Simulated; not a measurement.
# Fe2O6La2, r2SCAN: a self-consistent calculation at fixed positions

Program: an electronic-structure code (development build), plane waves with its own PAW datasets. The cell is a known structure type with other elements put in, at an estimated volume. It was generated, and needn't be a real material.

## Input

Lengths are in Å, energies in eV and positions fractional. Keys for the starting density, mixing and convergence are left out.

```yaml
crystal:
  lattice:
    - [0.0, 3.99979756, 3.99979756]
    - [3.99979756, 0.0, 3.99979756]
    - [3.99979756, 3.99979756, 0.0]
  atoms:
    - { symbol: Fe, position: [0.0, 0.0, 0.0], spin: 5.0 }
    - { symbol: Fe, position: [0.5, 0.5, 0.5], spin: 5.0 }
    - { symbol: O, position: [0.75, 0.25, 0.25] }
    - { symbol: O, position: [0.25, 0.75, 0.75] }
    - { symbol: O, position: [0.25, 0.75, 0.25] }
    - { symbol: O, position: [0.75, 0.25, 0.75] }
    - { symbol: O, position: [0.25, 0.25, 0.75] }
    - { symbol: O, position: [0.75, 0.75, 0.25] }
    - { symbol: La, position: [0.25, 0.25, 0.25] }
    - { symbol: La, position: [0.75, 0.75, 0.75] }
kpoints:
  mp_grid: { grid: [4, 4, 4], shift: [0.0, 0.0, 0.0] }
magnetization:
  spin_polarized: true
scf:
  occupations: { method: fermi_dirac }
hamiltonian:
  pseudopotentials: { kind: paw }
  xc: r2scan
basis:
  ecutwfc: 500
```

## Result

- Free energy: -24923.9725 eV per cell, -2492.3972 eV per atom (its zero depends on the PAW datasets)
- Energy extrapolated to zero smearing: -24923.9723 eV per cell
- Valence electrons: 90
- k-points at the start of the run: 36 (the crystal's symmetry wasn't imposed)
- Spin: collinear
- Total spin moment of the cell: about 0.0 μB

Electrons near each atom are the smooth valence density's integral over a sphere (radii in Å: Fe 1.40, O 0.95, La 1.40). The spheres may overlap, only waves up to 11 Å⁻¹ are summed, and the values aren't ionic charges. The spin moments are the program's own, from other spheres that don't overlap.

| Atom | Electrons | Spin moment, μB |
|---|---|---|
| Fe 1 | 15.99 | -3.80 |
| Fe 2 | 15.99 | 3.80 |
| O 3 | 5.71 | 0.00 |
| O 4 | 5.71 | 0.00 |
| O 5 | 5.71 | 0.00 |
| O 6 | 5.71 | 0.00 |
| O 7 | 5.71 | 0.00 |
| O 8 | 5.71 | 0.00 |
| La 9 | 7.97 | 0.00 |
| La 10 | 7.97 | 0.00 |

Long-wave Fourier components of the smooth valence density, as the integral over the cell of the density times exp(-iG·r), in electrons:

| h k l | d, Å | Re | Im |
|---|---|---|---|
| 0 1 1 | 4.000 | 24.3 | 0.00 |
| 1 0 1 | 4.000 | 24.3 | 0.00 |
| 1 1 0 | 4.000 | 24.3 | 0.00 |
| 1 -1 0 | 2.828 | 20.0 | 0.00 |
| 0 1 -1 | 2.828 | 20.0 | 0.00 |
| 1 0 -1 | 2.828 | 20.0 | 0.00 |
| 1 2 1 | 2.828 | 20.0 | 0.00 |
| 2 1 1 | 2.828 | 20.0 | 0.00 |
| 1 1 2 | 2.828 | 20.0 | 0.00 |
| 0 2 0 | 2.309 | -7.51 | 0.00 |
| 2 0 0 | 2.309 | -7.51 | 0.00 |
| 0 0 2 | 2.309 | -7.51 | 0.00 |
| 2 2 2 | 2.309 | -7.51 | 0.00 |
| 0 2 2 | 2.000 | 37.7 | 0.00 |

This state isn't known to be the ground state.
